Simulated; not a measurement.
# Na4Hg2B2O8, a composed functional: a self-consistent calculation at fixed positions

Program: an electronic-structure code (development build), plane waves with its own PAW datasets. The cell is a known structure type with other elements put in, then strained and with its atoms displaced. It was generated, and needn't be a real material.

## Input

Lengths are in Å, energies in eV and positions fractional. Keys for the starting density, mixing and convergence are left out.

```yaml
crystal:
  lattice:
    - [6.854524, 0.053604, 0.125079]
    - [0.041539, 5.495607, 0.048069]
    - [0.084429, 0.046231, 5.35361]
  atoms:
    - { symbol: Na, position: [0.743364, 0.697246, 0.992575] }
    - { symbol: Na, position: [0.248646, 0.301822, 0.505641] }
    - { symbol: Na, position: [0.504239, 0.169145, 0.99729] }
    - { symbol: Na, position: [0.010425, 0.814003, 0.500739] }
    - { symbol: Hg, position: [0.000934, 0.19059, 0.99878] }
    - { symbol: Hg, position: [0.499606, 0.805315, 0.506647] }
    - { symbol: B, position: [0.248065, 0.696518, 0.002049] }
    - { symbol: B, position: [0.743393, 0.30224, 0.497567] }
    - { symbol: O, position: [0.71607, 0.603659, 0.434549] }
    - { symbol: O, position: [0.215517, 0.39705, 0.937097] }
    - { symbol: O, position: [0.556465, 0.154832, 0.429701] }
    - { symbol: O, position: [0.058228, 0.836946, 0.936413] }
    - { symbol: O, position: [0.940145, 0.216929, 0.353407] }
    - { symbol: O, position: [0.436148, 0.777518, 0.861013] }
    - { symbol: O, position: [0.28425, 0.684448, 0.306971] }
    - { symbol: O, position: [0.78658, 0.311237, 0.794154] }
kpoints:
  mp_grid: { grid: [3, 4, 4], shift: [0.0, 0.0, 0.5] }
magnetization:
  spin_polarized: false
scf:
  occupations: { method: fermi_dirac, width: 0.0131 }
  lower_state_search: "off"
hamiltonian:
  pseudopotentials: { kind: paw }
  xc: { exchange: r2scan, correlation: pbe }
basis:
  ecutwfc: 500
```

## Result

- Free energy: -38464.7798 eV per cell, -2404.0487 eV per atom (its zero depends on the PAW datasets)
- Energy extrapolated to zero smearing: -38464.7742 eV per cell
- Valence electrons: 130
- k-points at the start of the run: 24
- Spin: not polarised

Electrons near each atom are the smooth valence density's integral over a sphere (radii in Å: Na 1.40, Hg 1.40, B 1.15, O 0.95). The spheres may overlap, only waves up to 11 Å⁻¹ are summed, and the values aren't ionic charges.

| Atom | Electrons |
|---|---|
| Na 1 | 8.38 |
| Na 2 | 8.40 |
| Na 3 | 8.39 |
| Na 4 | 8.40 |
| Hg 5 | 19.42 |
| Hg 6 | 19.45 |
| B 7 | 3.60 |
| B 8 | 3.46 |
| O 9 | 5.78 |
| O 10 | 5.77 |
| O 11 | 5.80 |
| O 12 | 5.81 |
| O 13 | 5.80 |
| O 14 | 5.85 |
| O 15 | 5.76 |
| O 16 | 5.77 |

Long-wave Fourier components of the smooth valence density, as its integral over the cell times exp(-iG·r), in electrons:

| h k l | d, Å | Re | Im |
|---|---|---|---|
| 1 0 0 | 6.851 | -0.22 | -0.71 |
| 0 1 0 | 5.495 | 7.22 | 0.66 |
| 0 0 1 | 5.351 | -0.09 | 1.24 |
| 1 1 0 | 4.318 | -0.16 | -20.6 |
| 1 0 1 | 4.288 | 20.2 | -1.28 |
| 1 -1 0 | 4.255 | -0.44 | 20.6 |
| 1 0 -1 | 4.149 | 22.2 | 1.06 |
| 0 1 1 | 3.866 | 0.51 | -18.4 |
| 0 1 -1 | 3.801 | 1.32 | -18.0 |
| 2 0 0 | 3.426 | 21.5 | -1.67 |
| 1 1 1 | 3.419 | 7.34 | -1.53 |
| 1 -1 1 | 3.343 | 6.90 | -0.04 |
| 1 -1 -1 | 3.318 | 4.21 | 1.15 |
| 1 1 -1 | 3.305 | 2.24 | 1.03 |

This state isn't known to be the ground state.
